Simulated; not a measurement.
# Hg2Se4, r2SCAN with spin-orbit coupling: a self-consistent calculation at fixed positions

Program: an electronic-structure code (development build), plane waves with its own PAW datasets. The cell is a known structure type with other elements put in, then strained and with its atoms displaced. It was generated, and needn't be a real material.

## Input

Lengths are in Å, energies in eV and positions fractional. Keys for the starting density, mixing and convergence are left out.

```yaml
crystal:
  lattice:
    - [3.837663, 0.029939, -0.021995]
    - [0.029939, 3.89267, -0.028798]
    - [-0.062236, -0.081486, 10.949324]
  atoms:
    - { symbol: Hg, position: [0.26702, 0.746134, 0.251624] }
    - { symbol: Hg, position: [0.766237, 0.252365, 0.747056] }
    - { symbol: Se, position: [0.267585, 0.23362, 0.393333] }
    - { symbol: Se, position: [0.247357, 0.228831, 0.885247] }
    - { symbol: Se, position: [0.750304, 0.75511, 0.607268] }
    - { symbol: Se, position: [0.768781, 0.742285, 0.111018] }
kpoints:
  mp_grid: { grid: [5, 5, 2], shift: [0.5, 0.5, 0.5] }
magnetization:
  noncollinear: true
  spin_orbit: true
scf:
  occupations: { method: fermi_dirac }
hamiltonian:
  pseudopotentials: { kind: paw_fr }
  xc: r2scan
basis:
  ecutwfc: 500
```

## Result

- Free energy: -49502.5446 eV per cell, -8250.4241 eV per atom (its zero depends on the PAW datasets)
- Energy extrapolated to zero smearing: -49502.4465 eV per cell
- Valence electrons: 104
- k-points at the start of the run: 25
- Spin: spinor wavefunctions, with every site's spin moment under 0.01 μB

Electrons near each atom are the smooth valence density's integral over a sphere (radii in Å: Hg 1.40, Se 1.40). The spheres may overlap, only waves up to 11 Å⁻¹ are summed, and the values aren't ionic charges.

| Atom | Electrons |
|---|---|
| Hg 1 | 18.86 |
| Hg 2 | 18.89 |
| Se 3 | 14.93 |
| Se 4 | 15.00 |
| Se 5 | 14.95 |
| Se 6 | 14.97 |

Long-wave Fourier components of the smooth valence density, as its integral over the cell times exp(-iG·r), in electrons:

| h k l | d, Å | Re | Im |
|---|---|---|---|
| 0 0 1 | 10.948 | -1.28 | 0.32 |
| 0 0 2 | 5.474 | -23.5 | -0.21 |
| 0 1 0 | 3.892 | 2.15 | 0.15 |
| 1 0 0 | 3.837 | 0.27 | 0.00 |
| 0 1 -1 | 3.684 | -29.8 | -0.68 |
| 0 1 1 | 3.650 | 28.6 | 1.39 |
| 0 0 3 | 3.649 | -1.13 | -0.49 |
| 1 0 -1 | 3.634 | 29.8 | -3.06 |
| 1 0 1 | 3.608 | -25.2 | 3.00 |
| 0 1 -2 | 3.194 | -42.3 | -2.33 |
| 1 0 -2 | 3.159 | -44.4 | 2.85 |
| 0 1 2 | 3.150 | 43.8 | 3.22 |
| 1 0 2 | 3.126 | 44.2 | -1.96 |
| 1 1 0 | 2.754 | -17.8 | -2.69 |

This state isn't known to be the ground state.
